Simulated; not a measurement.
# Ga2B2O6, r2SCAN: a self-consistent calculation at fixed positions

Program: an electronic-structure code (development build), plane waves with its own PAW datasets. The cell is strained, with displaced atoms. It was generated, and needn't be a real material.

## Input

Lengths are in Å, energies in eV and positions fractional. Keys for the starting density, mixing and convergence are left out.

```yaml
crystal:
  lattice:
    - [2.264797, 4.038342, 0.060368]
    - [-2.296851, 4.056849, 0.036679]
    - [0.035202, -2.640408, 4.780265]
  atoms:
    - { symbol: Ga, position: [0.022199, 0.029075, 0.030123] }
    - { symbol: Ga, position: [0.50433, 0.499397, 0.487503] }
    - { symbol: B, position: [0.228147, 0.269577, 0.748465] }
    - { symbol: B, position: [0.741731, 0.780183, 0.26972] }
    - { symbol: O, position: [0.576875, 0.267115, 0.760277] }
    - { symbol: O, position: [0.949426, 0.56755, 0.752491] }
    - { symbol: O, position: [0.258153, 0.940391, 0.73396] }
    - { symbol: O, position: [0.437864, 0.736051, 0.260143] }
    - { symbol: O, position: [0.091124, 0.470251, 0.265178] }
    - { symbol: O, position: [0.77736, 0.041347, 0.262726] }
kpoints:
  mp_grid: { grid: [5, 5, 4], shift: [0.5, 0.5, 0.0] }
magnetization:
  spin_polarized: false
scf:
  occupations: { method: methfessel_paxton, width: 0.0673 }
  lower_state_search: "off"
hamiltonian:
  pseudopotentials: { kind: paw }
  xc: r2scan
basis:
  ecutwfc: 500
```

## Result

- Free energy: -11310.8313 eV per cell, -1131.0831 eV per atom (its zero depends on the PAW datasets)
- Energy extrapolated to zero smearing: -11310.8313 eV per cell
- Valence electrons: 68
- k-points at the start of the run: 51
- Spin: not polarised

Electrons near each atom are the smooth valence density's integral over a sphere (radii in Å: Ga 1.40, B 1.15, O 0.95). The spheres may overlap, only waves up to 11 Å⁻¹ are summed, and the values aren't ionic charges.

| Atom | Electrons |
|---|---|
| Ga 1 | 12.39 |
| Ga 2 | 13.21 |
| B 3 | 4.69 |
| B 4 | 4.56 |
| O 5 | 5.80 |
| O 6 | 5.97 |
| O 7 | 5.90 |
| O 8 | 5.91 |
| O 9 | 5.90 |
| O 10 | 6.01 |

Long-wave Fourier components of the smooth valence density, as the integral over the cell of the density times exp(-iG·r), in electrons:

| h k l | d, Å | Re | Im |
|---|---|---|---|
| 0 0 1 | 4.811 | -1.84 | -2.69 |
| 1 1 -1 | 3.872 | -2.09 | 0.57 |
| 0 1 0 | 3.846 | -1.08 | -0.18 |
| 1 0 0 | 3.839 | 0.54 | -1.93 |
| 1 1 0 | 3.567 | 15.2 | -1.18 |
| 0 1 -1 | 3.486 | 12.2 | -1.02 |
| 1 0 -1 | 3.442 | 14.6 | 0.06 |
| 1 0 1 | 2.695 | 19.1 | -1.93 |
| 0 1 1 | 2.679 | 20.8 | -3.23 |
| 1 1 -2 | 2.662 | 20.8 | -2.26 |
| 0 0 2 | 2.406 | -8.93 | 0.14 |
| 1 1 1 | 2.377 | 0.80 | -4.29 |
| 0 1 -2 | 2.335 | 0.30 | 2.48 |
| 1 2 -1 | 2.330 | 4.49 | -2.89 |

This state isn't known to be the ground state.
